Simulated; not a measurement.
# NdBaFe2O5, PBE: a self-consistent calculation at fixed positions

Program: an electronic-structure code (development build), plane waves with its own PAW datasets. The cell is strained, with displaced atoms. It was generated, and needn't be a real material.

## Input

Lengths are in Å, energies in eV and positions fractional. Keys for the starting density, mixing and convergence are left out.

```yaml
crystal:
  lattice:
    - [3.938927, -0.00991, -0.017846]
    - [-0.009898, 3.937512, -0.010409]
    - [-0.034433, -0.020109, 7.64509]
  atoms:
    - { symbol: Nd, position: [0.999785, 0.018623, 0.523831] }
    - { symbol: Ba, position: [0.010506, 0.033178, 0.001852] }
    - { symbol: Fe, position: [0.519311, 0.452602, 0.254512] }
    - { symbol: Fe, position: [0.50822, 0.472057, 0.768357] }
    - { symbol: O, position: [0.541833, 0.520358, 0.997538] }
    - { symbol: O, position: [0.48159, 0.008658, 0.303433] }
    - { symbol: O, position: [0.564054, 0.011379, 0.688467] }
    - { symbol: O, position: [0.037965, 0.449235, 0.310742] }
    - { symbol: O, position: [0.050998, 0.52252, 0.717592] }
kpoints:
  mp_grid: { grid: [5, 5, 3], shift: [0.0, 0.5, 0.5] }
magnetization:
  spin_polarized: false
scf:
  occupations: { method: fermi_dirac }
  lower_state_search: "off"
hamiltonian:
  pseudopotentials: { kind: paw }
  xc: pbe
basis:
  ecutwfc: 420
```

## Result

- Free energy: -25081.7542 eV per cell, -2786.8616 eV per atom (its zero depends on the PAW datasets)
- Energy extrapolated to zero smearing: -25081.3886 eV per cell
- Valence electrons: 86
- k-points at the start of the run: 38
- Spin: not polarised

Electrons near each atom are the smooth valence density's integral over a sphere (radii in Å: Nd 1.40, Ba 1.40, Fe 1.40, O 0.95). The spheres may overlap, only waves up to 11 Å⁻¹ are summed, and the values aren't ionic charges.

| Atom | Electrons |
|---|---|
| Nd 1 | 11.62 |
| Ba 2 | 7.44 |
| Fe 3 | 16.29 |
| Fe 4 | 16.62 |
| O 5 | 5.72 |
| O 6 | 5.65 |
| O 7 | 5.69 |
| O 8 | 5.63 |
| O 9 | 5.67 |

Long-wave Fourier components of the smooth valence density, as the integral over the cell of the density times exp(-iG·r), in electrons:

| h k l | d, Å | Re | Im |
|---|---|---|---|
| 0 0 1 | 7.645 | -4.11 | 1.87 |
| 1 0 0 | 3.939 | -16.7 | 1.83 |
| 0 1 0 | 3.937 | -16.1 | -9.03 |
| 0 0 2 | 3.822 | -22.9 | 2.30 |
| 1 0 -1 | 3.514 | -7.47 | -0.40 |
| 0 1 -1 | 3.508 | -6.62 | 0.88 |
| 0 1 1 | 3.493 | -13.4 | 1.30 |
| 1 0 1 | 3.489 | -9.54 | 2.78 |
| 1 -1 0 | 2.792 | 17.6 | -2.67 |
| 1 1 0 | 2.778 | 18.0 | 3.44 |
| 1 0 -2 | 2.756 | 23.6 | 3.85 |
| 0 1 -2 | 2.750 | 23.8 | 11.5 |
| 0 1 2 | 2.735 | 26.5 | -1.24 |
| 1 0 2 | 2.731 | 26.2 | -3.39 |

This state isn't known to be the ground state. Spin polarisation was switched off, and a magnetic state may lie much lower.
